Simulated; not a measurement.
# YKRh2, ωPBEh: a self-consistent calculation at fixed positions

Program: an electronic-structure code (development build), plane waves with its own PAW datasets. The cell is a known structure type with other elements put in, at an estimated volume. It was generated, and needn't be a real material.

## Input

Lengths are in Å, energies in eV and positions fractional. Keys for the starting density, mixing and convergence are left out.

```yaml
crystal:
  lattice:
    - [3.859131, 0.0, 0.0]
    - [-1.929565, 3.342108, 0.0]
    - [0.0, -2.228069, 6.999972]
  atoms:
    - { symbol: "Y", position: [0.5, 0.0, 0.5] }
    - { symbol: K, position: [0.0, 0.0, 0.0] }
    - { symbol: Rh, position: [0.23444, 0.46888, 0.70332] }
    - { symbol: Rh, position: [0.76556, 0.53112, 0.29668] }
kpoints:
  mp_grid: { grid: [3, 4, 2], shift: [0, 0, 0] }
magnetization:
  spin_polarized: false
scf:
  occupations: { method: fermi_dirac }
hamiltonian:
  pseudopotentials: { kind: paw }
  xc: wpbeh
basis:
  ecutwfc: 420
```

## Result

The hybrid ran on the mesh above. Its free energy and density were then corrected to a 5×6×3 mesh, by adding the change that a PBE run showed between the two meshes.

- Free energy: -18193.3479 eV per cell, -4548.3370 eV per atom (its zero depends on the PAW datasets)
- Valence electrons: 54
- k-points at the start of the run: 14
- Spin: not polarised

Electrons near each atom are the smooth valence density's integral over a sphere (radii in Å: Y 1.40, K 1.40, Rh 1.40). The spheres may overlap, only waves up to 11 Å⁻¹ are summed, and the values aren't ionic charges.

| Atom | Electrons |
|---|---|
| Y 1 | 9.21 |
| K 2 | 7.96 |
| Rh 3 | 16.34 |
| Rh 4 | 16.34 |

Long-wave Fourier components of the smooth valence density, as its integral over the cell times exp(-iG·r), in electrons:

| h k l | d, Å | Re | Im |
|---|---|---|---|
| 0 0 1 | 7.000 | -10.5 | 0.00 |
| 0 0 2 | 3.500 | -8.32 | 0.00 |
| 0 1 -1 | 3.301 | 1.94 | 0.00 |
| 1 0 0 | 3.301 | 1.97 | 0.00 |
| 1 -1 0 | 3.301 | 1.97 | 0.00 |
| 0 1 0 | 3.185 | -11.3 | 0.00 |
| 1 -1 1 | 3.185 | -11.4 | 0.00 |
| 1 0 -1 | 3.185 | -11.3 | 0.00 |
| 0 1 -2 | 2.819 | 28.5 | 0.00 |
| 1 0 1 | 2.819 | 28.5 | 0.00 |
| 1 -1 -1 | 2.819 | 28.5 | 0.00 |
| 0 1 1 | 2.615 | 9.02 | 0.00 |
| 1 0 -2 | 2.615 | 9.01 | 0.00 |
| 1 -1 2 | 2.615 | 9.02 | 0.00 |

This state isn't known to be the ground state.
